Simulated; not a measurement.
# Pd4AgCe, PBE: a self-consistent calculation at fixed positions

Program: an electronic-structure code (development build), plane waves with its own PAW datasets. The cell is a crystal's, with a point defect. It was generated, and needn't be a real material.

## Input

Lengths are in Å, energies in eV and positions fractional. Keys for the starting density, mixing and convergence are left out.

```yaml
crystal:
  lattice:
    - [-0.015741, 3.552918, 3.564939]
    - [3.544664, -0.01031, 3.559509]
    - [3.545463, 3.548287, -0.011109]
  atoms:
    - { symbol: Pd, position: [0.63624, 0.63382, 0.621969] }
    - { symbol: Ag, position: [0.109184, 0.647736, 0.630144] }
    - { symbol: Pd, position: [0.612364, 0.635473, 0.121473] }
    - { symbol: Pd, position: [0.645711, 0.128781, 0.60551] }
    - { symbol: Ce, position: [0.263826, 0.254392, 0.236194] }
    - { symbol: Pd, position: [0.016529, 0.990305, 0.993368] }
kpoints:
  mp_grid: { grid: [5, 5, 5], shift: [0.5, 0.5, 0.5] }
magnetization:
  spin_polarized: false
scf:
  occupations: { method: fermi_dirac }
  lower_state_search: "off"
hamiltonian:
  pseudopotentials: { kind: paw }
  xc: pbe
basis:
  ecutwfc: 420
```

## Result

- Free energy: -42058.0762 eV per cell, -7009.6794 eV per atom (its zero depends on the PAW datasets)
- Energy extrapolated to zero smearing: -42057.9993 eV per cell
- Valence electrons: 103
- k-points at the start of the run: 63
- Spin: not polarised

Electrons near each atom are the smooth valence density's integral over a sphere (radii in Å: Pd 1.40, Ag 1.40, Ce 1.40). The spheres may overlap, only waves up to 11 Å⁻¹ are summed, and the values aren't ionic charges.

| Atom | Electrons |
|---|---|
| Pd 1 | 17.85 |
| Ag 2 | 18.76 |
| Pd 3 | 17.83 |
| Pd 4 | 17.84 |
| Ce 5 | 9.53 |
| Pd 6 | 17.35 |

Long-wave Fourier components of the smooth valence density, as its integral over the cell times exp(-iG·r), in electrons:

| h k l | d, Å | Re | Im |
|---|---|---|---|
| 1 0 0 | 4.119 | -3.50 | 13.1 |
| 0 0 1 | 4.112 | -6.67 | 13.4 |
| 0 1 0 | 4.111 | -4.08 | 16.9 |
| 1 1 1 | 4.095 | -6.00 | -14.0 |
| 1 1 0 | 3.568 | 8.44 | 0.99 |
| 1 0 1 | 3.556 | 4.19 | 0.04 |
| 0 1 1 | 3.553 | 3.56 | 0.20 |
| 1 0 -1 | 2.523 | 11.7 | -7.37 |
| 0 1 -1 | 2.521 | 14.0 | 0.22 |
| 1 -1 0 | 2.519 | 12.2 | -2.10 |
| 2 1 1 | 2.517 | 12.0 | -0.37 |
| 1 2 1 | 2.512 | 13.8 | -0.08 |
| 1 1 2 | 2.508 | 13.9 | 0.61 |
| 1 1 -1 | 2.153 | 19.1 | -15.6 |

This state isn't known to be the ground state.
